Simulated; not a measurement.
# Ti2Pt4Se6, PBE with spin-orbit coupling: a self-consistent calculation at fixed positions

Program: an electronic-structure code (development build), plane waves with its own PAW datasets. The cell is a known structure type with other elements put in, at an estimated volume. It was generated, and needn't be a real material.

## Input

Lengths are in Å, energies in eV and positions fractional. Keys for the starting density, mixing and convergence are left out.

```yaml
crystal:
  lattice:
    - [0.0, 3.858643, 0.0]
    - [9.613218, -1.929322, 0.0]
    - [0.702453, 0.0, -6.84418]
  atoms:
    - { symbol: Ti, position: [0.35328, 0.70656, 0.0604] }
    - { symbol: Ti, position: [0.64672, 0.29344, 0.9396] }
    - { symbol: Pt, position: [0.28715, 0.5743, 0.4291] }
    - { symbol: Pt, position: [0.71285, 0.4257, 0.5709] }
    - { symbol: Se, position: [0.24744, 0.49488, 0.79081] }
    - { symbol: Se, position: [0.75256, 0.50512, 0.20919] }
    - { symbol: Pt, position: [0.04457, 0.08914, 0.8456] }
    - { symbol: Pt, position: [0.95543, 0.91086, 0.1544] }
    - { symbol: Se, position: [0.41811, 0.83622, 0.36949] }
    - { symbol: Se, position: [0.58189, 0.16378, 0.63051] }
    - { symbol: Se, position: [0.08826, 0.17652, 0.17152] }
    - { symbol: Se, position: [0.91174, 0.82348, 0.82848] }
kpoints:
  mp_grid: { grid: [5, 2, 3], shift: [0.5, 0.5, 0.5] }
magnetization:
  noncollinear: true
  spin_orbit: true
scf:
  occupations: { method: fermi_dirac }
hamiltonian:
  pseudopotentials: { kind: paw_fr }
  xc: pbe
basis:
  ecutwfc: 420
```

## Result

- Free energy: -88050.5582 eV per cell, -7337.5465 eV per atom (its zero depends on the PAW datasets)
- Energy extrapolated to zero smearing: -88050.4251 eV per cell
- Valence electrons: 192
- k-points at the start of the run: 15
- Spin: spinor wavefunctions, with every site's spin moment under 0.01 μB

Electrons near each atom are the smooth valence density's integral over a sphere (radii in Å: Ti 1.40, Pt 1.40, Se 1.40). The spheres may overlap, only waves up to 11 Å⁻¹ are summed, and the values aren't ionic charges.

| Atom | Electrons |
|---|---|
| Ti 1 | 10.79 |
| Ti 2 | 10.79 |
| Pt 3 | 17.24 |
| Pt 4 | 17.24 |
| Se 5 | 15.13 |
| Se 6 | 15.13 |
| Pt 7 | 17.15 |
| Pt 8 | 17.15 |
| Se 9 | 15.15 |
| Se 10 | 15.15 |
| Se 11 | 15.11 |
| Se 12 | 15.11 |

Long-wave Fourier components of the smooth valence density, as its integral over the cell times exp(-iG·r), in electrons:

| h k l | d, Å | Re | Im |
|---|---|---|---|
| 0 1 0 | 9.563 | -8.77 | 0.00 |
| 0 0 1 | 6.844 | 10.1 | 0.00 |
| 0 1 1 | 5.856 | 46.9 | 0.00 |
| 0 1 -1 | 5.315 | 0.46 | 0.00 |
| 0 2 0 | 4.782 | 11.6 | 0.00 |
| 0 2 1 | 4.122 | -10.4 | 0.00 |
| 1 -1 0 | 3.782 | 8.48 | 0.00 |
| 1 0 0 | 3.782 | 8.48 | 0.00 |
| 0 2 -1 | 3.744 | -17.8 | 0.00 |
| 0 0 2 | 3.422 | -17.0 | 0.00 |
| 1 0 1 | 3.339 | 26.3 | 0.00 |
| 1 -1 -1 | 3.339 | 26.3 | 0.00 |
| 0 1 2 | 3.332 | -32.6 | 0.00 |
| 1 1 0 | 3.301 | 41.3 | 0.00 |

This state isn't known to be the ground state.
